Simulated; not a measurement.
# Sr2Se2O6, B3LYP: a self-consistent calculation at fixed positions

Program: an electronic-structure code (development build), plane waves with its own PAW datasets. The cell is strained, with displaced atoms. It was generated, and needn't be a real material.

## Input

Lengths are in Å, energies in eV and positions fractional. Keys for the starting density, mixing and convergence are left out.

```yaml
crystal:
  lattice:
    - [6.480667, 0.04593, -0.109064]
    - [0.038273, 5.125446, -0.142605]
    - [-1.386027, -0.120041, 4.358112]
  atoms:
    - { symbol: Sr, position: [0.713746, 0.260635, 0.367558] }
    - { symbol: Sr, position: [0.296843, 0.754971, 0.666214] }
    - { symbol: Se, position: [0.145019, 0.266875, 0.056037] }
    - { symbol: Se, position: [0.81062, 0.753723, 0.916237] }
    - { symbol: O, position: [0.116638, 0.267294, 0.683758] }
    - { symbol: O, position: [0.894981, 0.770112, 0.329347] }
    - { symbol: O, position: [0.332638, 0.501825, 0.174658] }
    - { symbol: O, position: [0.665424, 0.984846, 0.79536] }
    - { symbol: O, position: [0.661532, 0.536489, 0.7964] }
    - { symbol: O, position: [0.319334, 0.033137, 0.173112] }
kpoints:
  mp_grid: { grid: [2, 2, 3], shift: [0, 0, 0] }
magnetization:
  spin_polarized: false
scf:
  occupations: { method: fermi_dirac }
hamiltonian:
  pseudopotentials: { kind: paw }
  xc: b3lyp
basis:
  ecutwfc: 420
```

## Result

The hybrid ran on the mesh above. Its free energy and density were then corrected to a 3×4×4 mesh, by adding the change that a BLYP run showed between the two meshes.

- Free energy: -21487.8289 eV per cell, -2148.7829 eV per atom (its zero depends on the PAW datasets)
- Valence electrons: 88
- k-points at the start of the run: 8
- Spin: not polarised

Electrons near each atom are the smooth valence density's integral over a sphere (radii in Å: Sr 1.40, Se 1.40, O 0.95). The spheres may overlap, only waves up to 11 Å⁻¹ are summed, and the values aren't ionic charges.

| Atom | Electrons |
|---|---|
| Sr 1 | 8.01 |
| Sr 2 | 8.03 |
| Se 3 | 17.47 |
| Se 4 | 18.71 |
| O 5 | 5.87 |
| O 6 | 5.73 |
| O 7 | 5.87 |
| O 8 | 6.09 |
| O 9 | 6.25 |
| O 10 | 5.90 |

Long-wave Fourier components of the smooth valence density, as the integral over the cell of the density times exp(-iG·r), in electrons:

| h k l | d, Å | Re | Im |
|---|---|---|---|
| 1 0 0 | 6.143 | 7.53 | 1.31 |
| 0 1 0 | 5.120 | -1.26 | 0.86 |
| 0 0 1 | 4.330 | 18.4 | 3.73 |
| 1 0 -1 | 4.231 | 16.2 | -0.40 |
| 1 -1 0 | 3.938 | 18.0 | 4.96 |
| 1 1 0 | 3.928 | -18.1 | -1.84 |
| 0 1 -1 | 3.396 | 11.0 | -0.38 |
| 1 1 -1 | 3.344 | -27.1 | 1.25 |
| 0 1 1 | 3.223 | -12.2 | -0.10 |
| 1 -1 -1 | 3.184 | 25.4 | 2.52 |
| 1 0 1 | 3.103 | -5.42 | -3.41 |
| 2 0 0 | 3.071 | -26.4 | -3.05 |
| 2 0 -1 | 2.996 | -19.7 | 0.82 |
| 1 -1 1 | 2.701 | 13.2 | 5.19 |

This state isn't known to be the ground state.
